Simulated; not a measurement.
# TbHg, a composed functional: a self-consistent calculation at fixed positions

Program: an electronic-structure code (development build), plane waves with its own PAW datasets. The cell matches entry 1537653 of the Crystallography Open Database, at 1.052 times its volume per atom.

## Input

Lengths are in Å, energies in eV and positions fractional. Keys for the starting density, mixing and convergence are left out.

```yaml
crystal:
  lattice:
    - [3.741178, 0.0, 0.0]
    - [0.0, 3.741178, 0.0]
    - [0.0, 0.0, 3.741178]
  atoms:
    - { symbol: Tb, position: [0.5, 0.5, 0.5], spin: 6.0 }
    - { symbol: Hg, position: [0.0, 0.0, 0.0] }
kpoints:
  mp_grid: { grid: [3, 3, 3], shift: [0, 0, 0] }
magnetization:
  spin_polarized: true
scf:
  occupations: { method: fermi_dirac }
hamiltonian:
  pseudopotentials: { kind: paw }
  xc:
    exchange: pbe
    correlation: pbe
    exx: { coeff: 0.443, omega: 0.166 }
basis:
  ecutwfc: 420
```

## Result

The hybrid ran on the mesh above. Its free energy and density were then corrected to a 5×5×5 mesh, by adding the change that a PBE run showed between the two meshes.

- Free energy: -23767.7753 eV per cell, -11883.8876 eV per atom (its zero depends on the PAW datasets)
- Valence electrons: 39
- k-points at the start of the run: 4
- Spin: collinear
- Total spin moment of the cell: about 6.5 μB

Electrons near each atom are the smooth valence density's integral over a sphere (radii in Å: Tb 1.40, Hg 1.40). The spheres may overlap, only waves up to 11 Å⁻¹ are summed, and the values aren't ionic charges. The spin moments are the program's own, from other spheres that don't overlap.

| Atom | Electrons | Spin moment, μB |
|---|---|---|
| Tb 1 | 16.55 | 6.11 |
| Hg 2 | 18.70 | 0.06 |

Long-wave Fourier components of the smooth valence density, as its integral over the cell times exp(-iG·r), in electrons:

| h k l | d, Å | Re | Im |
|---|---|---|---|
| 0 0 1 | 3.741 | 1.44 | 0.00 |
| 0 1 0 | 3.741 | 1.44 | 0.00 |
| 1 0 0 | 3.741 | 1.44 | 0.00 |
| 0 1 1 | 2.645 | 21.4 | 0.00 |
| 0 1 -1 | 2.645 | 21.4 | 0.00 |
| 1 0 1 | 2.645 | 21.4 | 0.00 |
| 1 0 -1 | 2.645 | 21.4 | 0.00 |
| 1 1 0 | 2.645 | 21.4 | 0.00 |
| 1 -1 0 | 2.645 | 21.4 | 0.00 |
| 1 1 1 | 2.160 | 0.13 | 0.00 |
| 1 1 -1 | 2.160 | 0.13 | 0.00 |
| 1 -1 1 | 2.160 | 0.13 | 0.00 |
| 1 -1 -1 | 2.160 | 0.13 | 0.00 |
| 0 0 2 | 1.871 | 13.8 | 0.00 |

This state isn't known to be the ground state. An open f shell has many self-consistent states, and a run often ends in a higher one.
